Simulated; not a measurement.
# CmO2, PBE: a self-consistent calculation at fixed positions

Program: an electronic-structure code (development build), plane waves with its own PAW datasets. The cell is a known structure type with other elements put in, at an estimated volume. It was generated, and needn't be a real material.

## Input

Lengths are in Å, energies in eV and positions fractional. Keys for the starting density, mixing and convergence are left out.

```yaml
crystal:
  lattice:
    - [0.0, 2.65606065, 2.65606065]
    - [2.65606065, 0.0, 2.65606065]
    - [2.65606065, 2.65606065, 0.0]
  atoms:
    - { symbol: Cm, position: [0.0, 0.0, 0.0], spin: 6.0 }
    - { symbol: O, position: [0.25, 0.25, 0.25] }
    - { symbol: O, position: [0.75, 0.75, 0.75] }
kpoints:
  mp_grid: { grid: [6, 6, 6], shift: [0.0, 0.0, 0.0] }
magnetization:
  spin_polarized: true
scf:
  occupations: { method: fermi_dirac }
hamiltonian:
  pseudopotentials: { kind: paw }
  xc: pbe
basis:
  ecutwfc: 420
```

## Result

- Free energy: -17332.5595 eV per cell, -5777.5198 eV per atom (its zero depends on the PAW datasets)
- Energy extrapolated to zero smearing: -17332.5282 eV per cell
- Valence electrons: 30
- k-points at the start of the run: 16
- Spin: collinear
- Total spin moment of the cell: about 6.0 μB

Electrons near each atom are the smooth valence density's integral over a sphere (radii in Å: Cm 1.40, O 0.95). The spheres may overlap, only waves up to 11 Å⁻¹ are summed, and the values aren't ionic charges. The spin moments are the program's own, from other spheres that don't overlap.

| Atom | Electrons | Spin moment, μB |
|---|---|---|
| Cm 1 | 15.58 | 5.68 |
| O 2 | 5.72 | -0.08 |
| O 3 | 5.72 | -0.08 |

Long-wave Fourier components of the smooth valence density, as its integral over the cell times exp(-iG·r), in electrons:

| h k l | d, Å | Re | Im |
|---|---|---|---|
| 0 0 1 | 3.067 | 9.78 | 0.00 |
| 0 1 0 | 3.067 | 9.78 | 0.00 |
| 1 0 0 | 3.067 | 9.78 | 0.00 |
| 1 1 1 | 3.067 | 9.78 | 0.00 |
| 0 1 1 | 2.656 | 0.02 | 0.00 |
| 1 0 1 | 2.656 | 0.02 | 0.00 |
| 1 1 0 | 2.656 | 0.02 | 0.00 |
| 0 1 -1 | 1.878 | 10.3 | 0.00 |
| 1 0 -1 | 1.878 | 10.3 | 0.00 |
| 1 1 2 | 1.878 | 10.3 | 0.00 |
| 1 2 1 | 1.878 | 10.3 | 0.00 |
| 1 -1 0 | 1.878 | 10.3 | 0.00 |
| 2 1 1 | 1.878 | 10.3 | 0.00 |
| 1 2 2 | 1.602 | 3.24 | 0.00 |

This state isn't known to be the ground state. An open f shell has many self-consistent states, and a run often ends in a higher one.
